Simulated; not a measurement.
# SmSi2Ru3, a composed functional: a self-consistent calculation at fixed positions

Program: an electronic-structure code (development build), plane waves with its own PAW datasets. The cell is a known structure type with other elements put in, at an estimated volume. It was generated, and needn't be a real material.

## Input

Lengths are in Å, energies in eV and positions fractional. Keys for the starting density, mixing and convergence are left out.

```yaml
crystal:
  lattice:
    - [2.950444, 5.110316, 0.0]
    - [-2.950444, 5.110316, 0.0]
    - [0.0, 0.0, 3.249059]
  atoms:
    - { symbol: Sm, position: [0.0, 0.0, 0.0], spin: 5.0 }
    - { symbol: Si, position: [0.3333, 0.3334, 0.0] }
    - { symbol: Si, position: [0.6666, 0.6667, 0.0] }
    - { symbol: Ru, position: [0.5, 0.5, 0.5], spin: 2.0 }
    - { symbol: Ru, position: [0.5, 0.0, 0.5], spin: 2.0 }
    - { symbol: Ru, position: [0.0, 0.5, 0.5], spin: 2.0 }
kpoints:
  mp_grid: { grid: [2, 2, 3], shift: [0, 0, 0] }
magnetization:
  spin_polarized: true
scf:
  occupations: { method: fermi_dirac, width: 0.0391 }
hamiltonian:
  pseudopotentials: { kind: paw }
  xc:
    exchange: hjs_pbesol
    correlation: pbesol
    exx: { coeff: 0.16, omega: 0.249 }
basis:
  ecutwfc: 420
```

## Result

The hybrid ran on the mesh above. Its free energy and density were then corrected to a 4×4×6 mesh, by adding the change that a PBEsol run showed between the two meshes.

- Free energy: -26901.0601 eV per cell, -4483.5100 eV per atom (its zero depends on the PAW datasets)
- Valence electrons: 72
- Spin: collinear
- Total spin moment of the cell: about 5.1 μB

Electrons near each atom are the smooth valence density's integral over a sphere (radii in Å: Sm 1.40, Si 1.40, Ru 1.40). The spheres may overlap, only waves up to 11 Å⁻¹ are summed, and the values aren't ionic charges. The spin moments are the program's own, from other spheres that don't overlap.

| Atom | Electrons | Spin moment, μB |
|---|---|---|
| Sm 1 | 13.63 | 5.53 |
| Si 2 | 4.28 | 0.00 |
| Si 3 | 4.28 | 0.00 |
| Ru 4 | 15.48 | -0.05 |
| Ru 5 | 15.49 | -0.05 |
| Ru 6 | 15.48 | -0.05 |

Long-wave Fourier components of the smooth valence density, as its integral over the cell times exp(-iG·r), in electrons:

| h k l | d, Å | Re | Im |
|---|---|---|---|
| 0 1 0 | 5.110 | -3.43 | 0.00 |
| 1 0 0 | 5.110 | -3.43 | 0.00 |
| 1 1 0 | 5.110 | -3.43 | 0.00 |
| 0 0 1 | 3.249 | -19.2 | 0.00 |
| 1 -1 0 | 2.950 | 0.82 | 0.00 |
| 2 1 0 | 2.950 | 0.82 | 0.00 |
| 1 2 0 | 2.950 | 0.80 | 0.00 |
| 0 1 1 | 2.742 | 15.9 | 0.00 |
| 0 1 -1 | 2.742 | 15.9 | 0.00 |
| 1 0 1 | 2.742 | 15.9 | 0.00 |
| 1 0 -1 | 2.742 | 15.9 | 0.00 |
| 1 1 1 | 2.742 | 15.9 | 0.00 |
| 1 1 -1 | 2.742 | 15.9 | 0.00 |
| 0 2 0 | 2.555 | 31.0 | 0.00 |

This state isn't known to be the ground state. An open f shell has many self-consistent states, and a run often ends in a higher one.
